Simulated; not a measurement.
# Hg2Be2, r2SCAN: a self-consistent calculation at fixed positions

Program: an electronic-structure code (development build), plane waves with its own PAW datasets. The cell is a crystal's, with a point defect. It was generated, and needn't be a real material.

## Input

Lengths are in Å, energies in eV and positions fractional. Keys for the starting density, mixing and convergence are left out.

```yaml
crystal:
  lattice:
    - [4.486858, -0.032793, 0.043297]
    - [-2.271829, 3.61978, -0.012907]
    - [0.072571, 0.016919, 7.725509]
  atoms:
    - { symbol: Hg, position: [0.331946, 0.654297, 0.265458] }
    - { symbol: Hg, position: [0.659021, 0.35343, 0.745492] }
    - { symbol: Be, position: [0.330955, 0.670771, 0.632972] }
    - { symbol: Be, position: [0.685464, 0.351233, 0.364399] }
kpoints:
  mp_grid: { grid: [5, 5, 3], shift: [0.0, 0.5, 0.0] }
magnetization:
  spin_polarized: false
scf:
  occupations: { method: fermi_dirac }
  lower_state_search: "off"
hamiltonian:
  pseudopotentials: { kind: paw }
  xc: r2scan
basis:
  ecutwfc: 500
```

## Result

- Free energy: -27838.0055 eV per cell, -6959.5014 eV per atom (its zero depends on the PAW datasets)
- Energy extrapolated to zero smearing: -27837.9842 eV per cell
- Valence electrons: 44
- k-points at the start of the run: 38
- Spin: not polarised

Electrons near each atom are the smooth valence density's integral over a sphere (radii in Å: Hg 1.40, Be 1.31). The spheres may overlap, only waves up to 11 Å⁻¹ are summed, and the values aren't ionic charges.

| Atom | Electrons |
|---|---|
| Hg 1 | 18.54 |
| Hg 2 | 18.52 |
| Be 3 | 1.28 |
| Be 4 | 1.30 |

Long-wave Fourier components of the smooth valence density, as its integral over the cell times exp(-iG·r), in electrons:

| h k l | d, Å | Re | Im |
|---|---|---|---|
| 0 0 1 | 7.724 | -4.42 | 0.06 |
| 0 0 2 | 3.862 | -29.6 | 2.03 |
| 1 -1 0 | 3.835 | -12.3 | -0.62 |
| 1 0 0 | 3.783 | -15.8 | -0.40 |
| 0 1 0 | 3.603 | -17.4 | 0.45 |
| 1 -1 1 | 3.454 | 25.8 | 0.47 |
| 1 0 1 | 3.422 | -21.4 | 0.07 |
| 1 -1 -1 | 3.416 | -23.3 | -2.13 |
| 1 0 -1 | 3.372 | 23.7 | 1.56 |
| 0 1 1 | 3.271 | 22.2 | -1.30 |
| 0 1 -1 | 3.259 | -19.5 | -0.29 |
| 1 -1 2 | 2.740 | 6.74 | -0.08 |
| 1 0 2 | 2.728 | 13.9 | -0.57 |
| 1 -1 -2 | 2.703 | 11.1 | 1.41 |

This state isn't known to be the ground state.
